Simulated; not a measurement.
# Li3BrO, PBE: a self-consistent calculation at fixed positions

Program: an electronic-structure code (development build), plane waves with its own PAW datasets. The cell matches entry 7223666 of the Crystallography Open Database, at 1.042 times its volume per atom.

## Input

Lengths are in Å, energies in eV and positions fractional. Keys for the starting density, mixing and convergence are left out.

```yaml
crystal:
  lattice:
    - [4.112022, 0.0, 0.0]
    - [0.0, 4.112022, 0.0]
    - [0.0, 0.0, 4.112022]
  atoms:
    - { symbol: Li, position: [0.5, 0.0, 0.0] }
    - { symbol: Li, position: [0.0, 0.5, 0.0] }
    - { symbol: Li, position: [0.0, 0.0, 0.5] }
    - { symbol: Br, position: [0.5, 0.5, 0.5] }
    - { symbol: O, position: [0.0, 0.0, 0.0] }
kpoints:
  mp_grid: { grid: [5, 5, 5], shift: [0.5, 0.5, 0.5] }
magnetization:
  spin_polarized: false
scf:
  occupations: { method: fermi_dirac }
  lower_state_search: "off"
hamiltonian:
  pseudopotentials: { kind: paw }
  xc: pbe
basis:
  ecutwfc: 420
```

## Result

- Free energy: -3970.6127 eV per cell, -794.1225 eV per atom (its zero depends on the PAW datasets)
- Energy extrapolated to zero smearing: -3970.6127 eV per cell
- Valence electrons: 22
- k-points at the start of the run: 10
- Spin: not polarised

Electrons near each atom are the smooth valence density's integral over a sphere (radii in Å: Li 1.40, Br 1.40, O 0.95). The spheres may overlap, only waves up to 11 Å⁻¹ are summed, and the values aren't ionic charges.

| Atom | Electrons |
|---|---|
| Li 1 | 2.91 |
| Li 2 | 2.91 |
| Li 3 | 2.91 |
| Br 4 | 6.13 |
| O 5 | 5.62 |

Long-wave Fourier components of the smooth valence density, as its integral over the cell times exp(-iG·r), in electrons:

| h k l | d, Å | Re | Im |
|---|---|---|---|
| 0 0 1 | 4.112 | 3.18 | 0.00 |
| 0 1 0 | 4.112 | 3.18 | 0.00 |
| 1 0 0 | 4.112 | 3.18 | 0.00 |
| 0 1 1 | 2.908 | 5.45 | 0.00 |
| 0 1 -1 | 2.908 | 5.45 | 0.00 |
| 1 0 1 | 2.908 | 5.45 | 0.00 |
| 1 0 -1 | 2.908 | 5.45 | 0.00 |
| 1 1 0 | 2.908 | 5.45 | 0.00 |
| 1 -1 0 | 2.908 | 5.45 | 0.00 |
| 1 1 1 | 2.374 | -2.81 | 0.00 |
| 1 1 -1 | 2.374 | -2.81 | 0.00 |
| 1 -1 1 | 2.374 | -2.81 | 0.00 |
| 1 -1 -1 | 2.374 | -2.81 | 0.00 |
| 0 0 2 | 2.056 | 8.50 | 0.00 |

This state isn't known to be the ground state.
